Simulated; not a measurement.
# Te4CdAl2Se, a composed functional: a self-consistent calculation at fixed positions

Program: an electronic-structure code (development build), plane waves with its own PAW datasets. The cell is a crystal's, with a point defect. It was generated, and needn't be a real material.

## Input

Lengths are in Å, energies in eV and positions fractional. Keys for the starting density, mixing and convergence are left out.

```yaml
crystal:
  lattice:
    - [0.05816, 6.2989, 0.011614]
    - [6.342323, 0.05816, 0.03845]
    - [3.16119, 3.166734, -6.305711]
  atoms:
    - { symbol: Te, position: [0.360001, 0.363737, 0.740897] }
    - { symbol: Te, position: [0.645377, 0.130828, 0.245469] }
    - { symbol: Te, position: [0.887563, 0.872754, 0.757001] }
    - { symbol: Te, position: [0.127699, 0.622956, 0.257741] }
    - { symbol: Cd, position: [0.007087, 0.008471, 0.9967] }
    - { symbol: Al, position: [0.767434, 0.26681, 0.510957] }
    - { symbol: Al, position: [0.509842, 0.513468, 0.998618] }
    - { symbol: Se, position: [0.408622, 0.903852, 0.738936] }
kpoints:
  mp_grid: { grid: [3, 3, 3], shift: [0.5, 0.5, 0.5] }
magnetization:
  spin_polarized: false
scf:
  occupations: { method: fermi_dirac }
  lower_state_search: "off"
hamiltonian:
  pseudopotentials: { kind: paw }
  xc: { exchange: { b88: 0.33, pbe: 0.67 }, correlation: pbe }
total_charge: -1
basis:
  ecutwfc: 420
```

## Result

- Free energy: -42750.7706 eV per cell, -5343.8463 eV per atom (its zero depends on the PAW datasets)
- Energy extrapolated to zero smearing: -42750.7026 eV per cell
- Valence electrons: 107
- k-points at the start of the run: 14
- Spin: not polarised

Electrons near each atom are the smooth valence density's integral over a sphere (radii in Å: Te 1.40, Cd 1.40, Al 1.40, Se 1.40). The spheres may overlap, only waves up to 11 Å⁻¹ are summed, and the values aren't ionic charges.

| Atom | Electrons |
|---|---|
| Te 1 | 14.20 |
| Te 2 | 14.21 |
| Te 3 | 14.22 |
| Te 4 | 14.24 |
| Cd 5 | 19.00 |
| Al 6 | 2.01 |
| Al 7 | 1.94 |
| Se 8 | 15.10 |

Long-wave Fourier components of the smooth valence density, as its integral over the cell times exp(-iG·r), in electrons:

| h k l | d, Å | Re | Im |
|---|---|---|---|
| 0 0 1 | 6.330 | 16.5 | 15.0 |
| 0 1 0 | 5.698 | 27.3 | 4.55 |
| 1 0 0 | 5.647 | 6.80 | -7.26 |
| 0 1 1 | 5.642 | 8.86 | 13.7 |
| 1 0 1 | 5.631 | 26.8 | -11.1 |
| 1 1 1 | 4.510 | 29.3 | -8.99 |
| 1 -1 0 | 4.428 | 2.91 | 1.23 |
| 1 1 0 | 3.693 | 13.0 | 30.7 |
| 1 1 2 | 3.654 | 18.9 | -32.6 |
| 1 -1 1 | 3.639 | 19.4 | 31.8 |
| 1 -1 -1 | 3.618 | 16.0 | -31.5 |
| 0 1 -1 | 3.533 | 21.4 | -11.3 |
| 1 0 -1 | 3.512 | 6.29 | 9.90 |
| 1 0 2 | 3.500 | 20.7 | 11.4 |

This state isn't known to be the ground state.
